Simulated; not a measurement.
# U2Se2, PBE +U: a self-consistent calculation at fixed positions

Program: an electronic-structure code (development build), plane waves with its own PAW datasets. The cell matches entry 4031649 of the Crystallography Open Database, at 1.041 times its volume per atom.

## Input

Lengths are in Å, energies in eV and positions fractional. Keys for the starting density, mixing and convergence are left out.

```yaml
crystal:
  lattice:
    - [2.92873235, 2.92873235, 5.8574647]
    - [-2.92873235, 2.92873235, 0.0]
    - [2.92873235, 2.92873235, 0.0]
  atoms:
    - { symbol: U, position: [0.0, 0.5, 0.5], spin: 2.0 }
    - { symbol: U, position: [0.5, 0.0, 0.5], spin: -2.0 }
    - { symbol: Se, position: [0.0, 0.0, 0.0] }
    - { symbol: Se, position: [0.5, 0.5, 0.0] }
kpoints:
  mp_grid: { grid: [3, 4, 5], shift: [0.5, 0.5, 0.5] }
magnetization:
  spin_polarized: true
scf:
  occupations: { method: fermi_dirac }
hamiltonian:
  pseudopotentials: { kind: paw }
  xc: pbe
  hubbard:
    projectors: all-electron-ortho-atomic
    sites: [{ species: U, l: f, u_eff: 4.87 }]
basis:
  ecutwfc: 420
```

## Result

- Free energy: -39120.2928 eV per cell, -9780.0732 eV per atom (its zero depends on the PAW datasets)
- Energy extrapolated to zero smearing: -39120.2684 eV per cell
- Valence electrons: 60
- k-points at the start of the run: 30 (the crystal's symmetry wasn't imposed)
- Spin: collinear
- Total spin moment of the cell: about 0.0 μB

Electrons near each atom are the smooth valence density's integral over a sphere (radii in Å: U 1.40, Se 1.40). The spheres may overlap, only waves up to 11 Å⁻¹ are summed, and the values aren't ionic charges. The spin moments are the program's own, from other spheres that don't overlap.

| Atom | Electrons | Spin moment, μB |
|---|---|---|
| U 1 | 11.03 | 2.72 |
| U 2 | 11.03 | -2.72 |
| Se 3 | 15.32 | -0.01 |
| Se 4 | 15.32 | 0.01 |

Long-wave Fourier components of the smooth valence density, as the integral over the cell of the density times exp(-iG·r), in electrons:

| h k l | d, Å | Re | Im |
|---|---|---|---|
| 0 0 1 | 3.382 | 10.2 | 0.00 |
| 1 1 0 | 3.382 | 10.2 | 0.00 |
| 1 -1 0 | 3.382 | 10.2 | 0.00 |
| 2 0 1 | 3.382 | 10.1 | 0.00 |
| 1 1 1 | 2.929 | 32.3 | 0.00 |
| 1 -1 1 | 2.929 | 32.3 | 0.00 |
| 2 0 0 | 2.929 | 32.2 | 0.00 |
| 0 2 0 | 2.071 | 21.0 | 0.00 |
| 1 1 -1 | 2.071 | 21.0 | 0.00 |
| 1 -1 -1 | 2.071 | 21.0 | 0.00 |
| 2 0 2 | 2.071 | 21.0 | 0.00 |
| 3 1 1 | 2.071 | 21.0 | 0.00 |
| 3 -1 1 | 2.071 | 21.0 | 0.00 |
| 1 2 1 | 1.852 | -0.04 | 0.00 |

This state isn't known to be the ground state. An open f shell has many self-consistent states, and a run often ends in a higher one.
